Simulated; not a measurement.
# Cs3FeP6, a composed functional: a self-consistent calculation at fixed positions

Program: an electronic-structure code (development build), plane waves with its own PAW datasets. The cell is a known structure type with other elements put in, at an estimated volume. It was generated, and needn't be a real material.

## Input

Lengths are in Å, energies in eV and positions fractional. Keys for the starting density, mixing and convergence are left out.

```yaml
crystal:
  lattice:
    - [0.0, 5.004786, 5.004786]
    - [5.004786, 0.0, 5.004786]
    - [5.004786, 5.004786, 0.0]
  atoms:
    - { symbol: Cs, position: [0.25, 0.25, 0.25] }
    - { symbol: Cs, position: [0.75, 0.75, 0.75] }
    - { symbol: Cs, position: [0.0, 0.0, 0.0] }
    - { symbol: Fe, position: [0.5, 0.5, 0.5] }
    - { symbol: P, position: [0.3076, 0.6924, 0.3076] }
    - { symbol: P, position: [0.3076, 0.6924, 0.6924] }
    - { symbol: P, position: [0.6924, 0.3076, 0.6924] }
    - { symbol: P, position: [0.6924, 0.3076, 0.3076] }
    - { symbol: P, position: [0.3076, 0.3076, 0.6924] }
    - { symbol: P, position: [0.6924, 0.6924, 0.3076] }
kpoints:
  mp_grid: { grid: [3, 3, 3], shift: [0.0, 0.0, 0.0] }
magnetization:
  spin_polarized: false
scf:
  occupations: { method: fermi_dirac }
  lower_state_search: "off"
hamiltonian:
  pseudopotentials: { kind: paw }
  xc:
    exchange: { pbe: { weight: 1.0, kappa: 0.774, mu: 0.1017 } }
    correlation: pbesol
basis:
  ecutwfc: 420
```

## Result

- Free energy: -25536.2080 eV per cell, -2553.6208 eV per atom (its zero depends on the PAW datasets)
- Energy extrapolated to zero smearing: -25536.0645 eV per cell
- Valence electrons: 73
- k-points at the start of the run: 4
- Spin: not polarised

Electrons near each atom are the smooth valence density's integral over a sphere (radii in Å: Cs 1.40, Fe 1.40, P 1.39). The spheres may overlap, only waves up to 11 Å⁻¹ are summed, and the values aren't ionic charges.

| Atom | Electrons |
|---|---|
| Cs 1 | 6.69 |
| Cs 2 | 6.69 |
| Cs 3 | 6.78 |
| Fe 4 | 18.92 |
| P 5 | 4.84 |
| P 6 | 4.84 |
| P 7 | 4.84 |
| P 8 | 4.84 |
| P 9 | 4.84 |
| P 10 | 4.84 |

Long-wave Fourier components of the smooth valence density, as its integral over the cell times exp(-iG·r), in electrons:

| h k l | d, Å | Re | Im |
|---|---|---|---|
| 0 0 1 | 5.779 | -16.0 | 0.00 |
| 0 1 0 | 5.779 | -16.0 | 0.00 |
| 1 0 0 | 5.779 | -16.0 | 0.00 |
| 1 1 1 | 5.779 | -16.0 | 0.00 |
| 0 1 1 | 5.005 | 16.9 | 0.00 |
| 1 0 1 | 5.005 | 16.9 | 0.00 |
| 1 1 0 | 5.005 | 16.9 | 0.00 |
| 0 1 -1 | 3.539 | 22.0 | 0.00 |
| 1 0 -1 | 3.539 | 22.0 | 0.00 |
| 1 1 2 | 3.539 | 22.0 | 0.00 |
| 1 -1 0 | 3.539 | 22.0 | 0.00 |
| 1 2 1 | 3.539 | 22.0 | 0.00 |
| 2 1 1 | 3.539 | 22.0 | 0.00 |
| 0 1 2 | 3.018 | -8.00 | 0.00 |

This state isn't known to be the ground state.
